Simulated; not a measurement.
# Br2, PBE: a self-consistent calculation at fixed positions

Program: an electronic-structure code (development build), plane waves with its own PAW datasets. The system is an isolated atom, molecule or cluster in a periodic box.

## Input

Lengths are in Å, energies in eV and positions fractional. Keys for the starting density, mixing and convergence are left out.

```yaml
crystal:
  lattice:
    - [11.788079, 0.0, 0.0]
    - [0.0, 13.209702, 0.0]
    - [0.0, 0.0, 11.110912]
  atoms:
    - { symbol: Br, position: [0.325948, 0.984962, 0.838838] }
    - { symbol: Br, position: [0.466279, 0.863233, 0.826717] }
kpoints:
  mp_grid: { grid: [1, 1, 1], shift: [0.0, 0.0, 0.0] }
magnetization:
  spin_polarized: false
scf:
  occupations: { method: gaussian, width: 0.2557 }
  lower_state_search: "off"
hamiltonian:
  pseudopotentials: { kind: paw }
  xc: pbe
basis:
  ecutwfc: 420
```

## Result

- Free energy: -5566.1012 eV per cell, -2783.0506 eV per atom (its zero depends on the PAW datasets)
- Energy extrapolated to zero smearing: -5566.1012 eV per cell
- Valence electrons: 14
- k-points at the start of the run: 1
- Spin: not polarised

Electrons near each atom are the smooth valence density's integral over a sphere (radii in Å: Br 1.40). The spheres may overlap, only waves up to 11 Å⁻¹ are summed, and the values aren't ionic charges.

| Atom | Electrons |
|---|---|
| Br 1 | 5.98 |
| Br 2 | 5.98 |

Long-wave Fourier components of the smooth valence density, as its integral over the cell times exp(-iG·r), in electrons:

| h k l | d, Å | Re | Im |
|---|---|---|---|
| 0 1 0 | 13.210 | 11.0 | 5.69 |
| 1 0 0 | 11.788 | -9.49 | -7.26 |
| 0 0 1 | 11.111 | 6.48 | 11.3 |
| 1 1 0 | 8.795 | -5.33 | -11.3 |
| 1 -1 0 | 8.795 | -8.52 | -1.51 |
| 0 1 1 | 8.503 | 0.49 | 11.4 |
| 0 1 -1 | 8.503 | 9.83 | -6.36 |
| 1 0 1 | 8.085 | 1.50 | -11.2 |
| 1 0 -1 | 8.085 | -10.1 | 4.24 |
| 1 1 1 | 6.896 | 6.66 | -9.54 |
| 1 1 -1 | 6.896 | -11.6 | -0.91 |
| 1 -1 1 | 6.896 | -2.83 | -7.89 |
| 1 -1 -1 | 6.896 | -4.96 | 5.94 |
| 0 2 0 | 6.605 | 4.86 | 6.86 |

This state isn't known to be the ground state.
